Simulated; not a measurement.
# Nd4Sn2Zn10, revPBE: a self-consistent calculation at fixed positions

Program: an electronic-structure code (development build), plane waves with its own PAW datasets. The cell is strained, with displaced atoms. It was generated, and needn't be a real material.

## Input

Lengths are in Å, energies in eV and positions fractional. Keys for the starting density, mixing and convergence are left out.

```yaml
crystal:
  lattice:
    - [4.274745, 0.024529, 0.000521]
    - [2.091863, -8.426587, -0.193]
    - [-0.001062, -0.212247, -9.082356]
  atoms:
    - { symbol: Nd, position: [0.748597, 0.405789, 0.749273] }
    - { symbol: Nd, position: [0.269288, 0.593688, 0.224837] }
    - { symbol: Nd, position: [0.076267, 0.02171, 0.01095] }
    - { symbol: Nd, position: [0.03956, 0.004816, 0.494614] }
    - { symbol: Sn, position: [0.459348, 0.104904, 0.759189] }
    - { symbol: Sn, position: [0.549585, 0.917519, 0.252337] }
    - { symbol: Zn, position: [0.144364, 0.618117, 0.882526] }
    - { symbol: Zn, position: [0.766114, 0.392542, 0.391877] }
    - { symbol: Zn, position: [0.855476, 0.375264, 0.088837] }
    - { symbol: Zn, position: [0.18441, 0.644578, 0.648482] }
    - { symbol: Zn, position: [0.365606, 0.325151, 0.960847] }
    - { symbol: Zn, position: [0.680112, 0.686861, 0.472079] }
    - { symbol: Zn, position: [0.656121, 0.697694, 0.032851] }
    - { symbol: Zn, position: [0.330215, 0.309922, 0.501239] }
    - { symbol: Zn, position: [0.658573, 0.776409, 0.771176] }
    - { symbol: Zn, position: [0.451684, 0.220872, 0.238409] }
kpoints:
  mp_grid: { grid: [4, 2, 2], shift: [0.5, 0.5, 0.5] }
magnetization:
  spin_polarized: false
scf:
  occupations: { method: cold, width: 0.2985 }
  lower_state_search: "off"
hamiltonian:
  pseudopotentials: { kind: paw }
  xc: revpbe
basis:
  ecutwfc: 420
```

## Result

- Free energy: -74638.9548 eV per cell, -4664.9347 eV per atom (its zero depends on the PAW datasets)
- Energy extrapolated to zero smearing: -74638.3877 eV per cell
- Valence electrons: 204
- k-points at the start of the run: 8
- Spin: not polarised

Electrons near each atom are the smooth valence density's integral over a sphere (radii in Å: Nd 1.40, Sn 1.40, Zn 1.40). The spheres may overlap, only waves up to 11 Å⁻¹ are summed, and the values aren't ionic charges.

| Atom | Electrons |
|---|---|
| Nd 1 | 11.64 |
| Nd 2 | 11.62 |
| Nd 3 | 11.57 |
| Nd 4 | 11.50 |
| Sn 5 | 12.41 |
| Sn 6 | 12.48 |
| Zn 7 | 11.69 |
| Zn 8 | 11.45 |
| Zn 9 | 11.42 |
| Zn 10 | 11.55 |
| Zn 11 | 11.59 |
| Zn 12 | 11.26 |
| Zn 13 | 11.47 |
| Zn 14 | 11.39 |
| Zn 15 | 11.35 |
| Zn 16 | 11.35 |

Long-wave Fourier components of the smooth valence density, as its integral over the cell times exp(-iG·r), in electrons:

| h k l | d, Å | Re | Im |
|---|---|---|---|
| 0 0 1 | 9.075 | 6.90 | 0.95 |
| 0 1 0 | 8.432 | -20.3 | -1.53 |
| 0 1 1 | 6.325 | -12.0 | -3.58 |
| 0 1 -1 | 6.039 | 6.61 | 3.52 |
| 0 0 2 | 4.538 | 1.38 | 4.23 |
| 0 2 0 | 4.216 | -12.7 | -2.67 |
| 1 0 0 | 4.154 | -22.7 | 1.37 |
| 1 1 0 | 4.133 | -16.3 | 0.33 |
| 0 1 2 | 4.075 | -2.35 | -7.18 |
| 0 1 -2 | 3.921 | -8.93 | -3.90 |
| 0 2 1 | 3.893 | 15.7 | -7.22 |
| 1 0 -1 | 3.794 | -3.66 | -10.6 |
| 1 1 1 | 3.777 | -13.1 | -3.42 |
| 1 0 1 | 3.761 | 5.54 | 4.26 |

This state isn't known to be the ground state.
